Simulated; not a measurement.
# Ru4Ge4Lu4, a composed functional: a self-consistent calculation at fixed positions

Program: an electronic-structure code (development build), plane waves with its own PAW datasets. The cell is disordered. It was generated, and needn't be a real material.

## Input

Lengths are in Å, energies in eV and positions fractional. Keys for the starting density, mixing and convergence are left out.

```yaml
crystal:
  lattice:
    - [6.144643, 0.378128, 0.91087]
    - [-1.050753, 6.171126, 0.46933]
    - [-0.12649, 0.252422, 5.858421]
  atoms:
    - { symbol: Ru, position: [0.597434, 0.053133, 0.386762] }
    - { symbol: Ru, position: [0.761127, 0.686233, 0.445126] }
    - { symbol: Ru, position: [0.103685, 0.065734, 0.554804] }
    - { symbol: Ru, position: [0.171317, 0.268598, 0.13549] }
    - { symbol: Ge, position: [0.397856, 0.017184, 0.961522] }
    - { symbol: Ge, position: [0.506533, 0.364084, 0.580291] }
    - { symbol: Ge, position: [0.68566, 0.89794, 0.75817] }
    - { symbol: Ge, position: [0.345814, 0.807963, 0.677346] }
    - { symbol: Lu, position: [0.358872, 0.664183, 0.266551] }
    - { symbol: Lu, position: [0.998143, 0.826461, 0.006644] }
    - { symbol: Lu, position: [0.054489, 0.469564, 0.697833] }
    - { symbol: Lu, position: [0.627345, 0.376884, 0.004437] }
kpoints:
  mp_grid: { grid: [3, 3, 3], shift: [0.0, 0.0, 0.5] }
magnetization:
  spin_polarized: false
scf:
  occupations: { method: fermi_dirac, width: 0.1045 }
  lower_state_search: "off"
hamiltonian:
  pseudopotentials: { kind: paw }
  xc:
    exchange: { pbe: { weight: 1.0, kappa: 0.652, mu: 0.1433 } }
    correlation: pbe
basis:
  ecutwfc: 420
```

## Result

- Free energy: -98803.1382 eV per cell, -8233.5949 eV per atom (its zero depends on the PAW datasets)
- Energy extrapolated to zero smearing: -98802.9643 eV per cell
- Valence electrons: 220
- k-points at the start of the run: 14
- Spin: not polarised

Electrons near each atom are the smooth valence density's integral over a sphere (radii in Å: Ru 1.40, Ge 1.40, Lu 1.40). The spheres may overlap, only waves up to 11 Å⁻¹ are summed, and the values aren't ionic charges.

| Atom | Electrons |
|---|---|
| Ru 1 | 15.27 |
| Ru 2 | 15.26 |
| Ru 3 | 15.05 |
| Ru 4 | 15.03 |
| Ge 5 | 13.66 |
| Ge 6 | 13.20 |
| Ge 7 | 13.63 |
| Ge 8 | 13.78 |
| Lu 9 | 23.20 |
| Lu 10 | 23.18 |
| Lu 11 | 23.12 |
| Lu 12 | 23.09 |

Long-wave Fourier components of the smooth valence density, as its integral over the cell times exp(-iG·r), in electrons:

| h k l | d, Å | Re | Im |
|---|---|---|---|
| 0 1 0 | 6.193 | -1.35 | 16.4 |
| 1 0 0 | 6.134 | -13.6 | -13.2 |
| 0 0 1 | 5.765 | 3.72 | 10.4 |
| 1 -1 0 | 4.624 | -3.06 | -9.95 |
| 0 1 1 | 4.534 | 5.76 | -3.72 |
| 1 0 1 | 4.530 | 0.39 | 17.1 |
| 1 1 0 | 4.133 | -0.16 | 7.20 |
| 0 1 -1 | 3.962 | -0.18 | -7.83 |
| 1 0 -1 | 3.934 | 12.3 | -17.8 |
| 1 1 1 | 3.697 | 16.4 | -11.1 |
| 1 -1 1 | 3.617 | 7.28 | -46.1 |
| 1 -1 -1 | 3.597 | -5.78 | -17.4 |
| 1 1 -1 | 3.099 | 14.7 | 31.1 |
| 0 2 0 | 3.096 | 0.02 | 28.4 |

This state isn't known to be the ground state.
